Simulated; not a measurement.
# MgSn3Ni4Pr, r2SCAN: a self-consistent calculation at fixed positions

Program: an electronic-structure code (development build), plane waves with its own PAW datasets. The cell is a stack of two films. It was generated, and needn't be a real material.

## Input

Lengths are in Å, energies in eV and positions fractional. Keys for the starting density, mixing and convergence are left out.

```yaml
crystal:
  lattice:
    - [4.407588, -0.003162, 0.009296]
    - [-0.003162, 4.400563, 0.010305]
    - [0.018996, 0.021059, 9.035913]
  atoms:
    - { symbol: Mg, position: [0.682012, 0.55312, 0.113173] }
    - { symbol: Sn, position: [0.200839, 0.035978, 0.09754] }
    - { symbol: Ni, position: [0.781709, 0.048028, 0.275428] }
    - { symbol: Ni, position: [0.247584, 0.546625, 0.245401] }
    - { symbol: Sn, position: [0.221801, 0.937442, 0.756809] }
    - { symbol: Sn, position: [0.172276, 0.970476, 0.44143] }
    - { symbol: Pr, position: [0.701985, 0.438961, 0.595842] }
    - { symbol: Ni, position: [0.824958, 0.913485, 0.938715] }
    - { symbol: Ni, position: [0.239024, 0.498115, 0.891012] }
kpoints:
  mp_grid: { grid: [4, 4, 2], shift: [0.0, 0.5, 0.5] }
magnetization:
  spin_polarized: false
scf:
  occupations: { method: fermi_dirac }
  lower_state_search: "off"
hamiltonian:
  pseudopotentials: { kind: paw }
  xc: r2scan
basis:
  ecutwfc: 500
```

## Result

- Free energy: -50370.3251 eV per cell, -5596.7028 eV per atom (its zero depends on the PAW datasets)
- Energy extrapolated to zero smearing: -50370.0817 eV per cell
- Valence electrons: 137
- k-points at the start of the run: 16
- Spin: not polarised

Electrons near each atom are the smooth valence density's integral over a sphere (radii in Å: Mg 1.40, Sn 1.40, Ni 1.38, Pr 1.40). The spheres may overlap, only waves up to 11 Å⁻¹ are summed, and the values aren't ionic charges.

| Atom | Electrons |
|---|---|
| Mg 1 | 9.29 |
| Sn 2 | 12.59 |
| Ni 3 | 17.71 |
| Ni 4 | 17.64 |
| Sn 5 | 12.54 |
| Sn 6 | 12.46 |
| Pr 7 | 10.29 |
| Ni 8 | 17.83 |
| Ni 9 | 17.63 |

Long-wave Fourier components of the smooth valence density, as its integral over the cell times exp(-iG·r), in electrons:

| h k l | d, Å | Re | Im |
|---|---|---|---|
| 0 0 1 | 9.036 | 24.0 | -15.8 |
| 0 0 2 | 4.518 | -11.2 | 12.5 |
| 1 0 0 | 4.408 | 15.7 | -16.3 |
| 0 1 0 | 4.401 | 12.6 | 11.0 |
| 1 0 1 | 3.968 | 10.2 | -3.24 |
| 0 1 1 | 3.964 | -7.20 | 5.51 |
| 1 0 -1 | 3.955 | -1.52 | -1.71 |
| 0 1 -1 | 3.949 | 0.85 | 12.5 |
| 1 0 2 | 3.162 | 13.0 | 21.5 |
| 0 1 2 | 3.160 | -1.44 | 11.9 |
| 1 0 -2 | 3.148 | -6.52 | -1.10 |
| 0 1 -2 | 3.145 | 10.9 | -8.05 |
| 1 -1 0 | 3.116 | 15.0 | 13.8 |
| 1 1 0 | 3.112 | 23.3 | 19.6 |

This state isn't known to be the ground state.
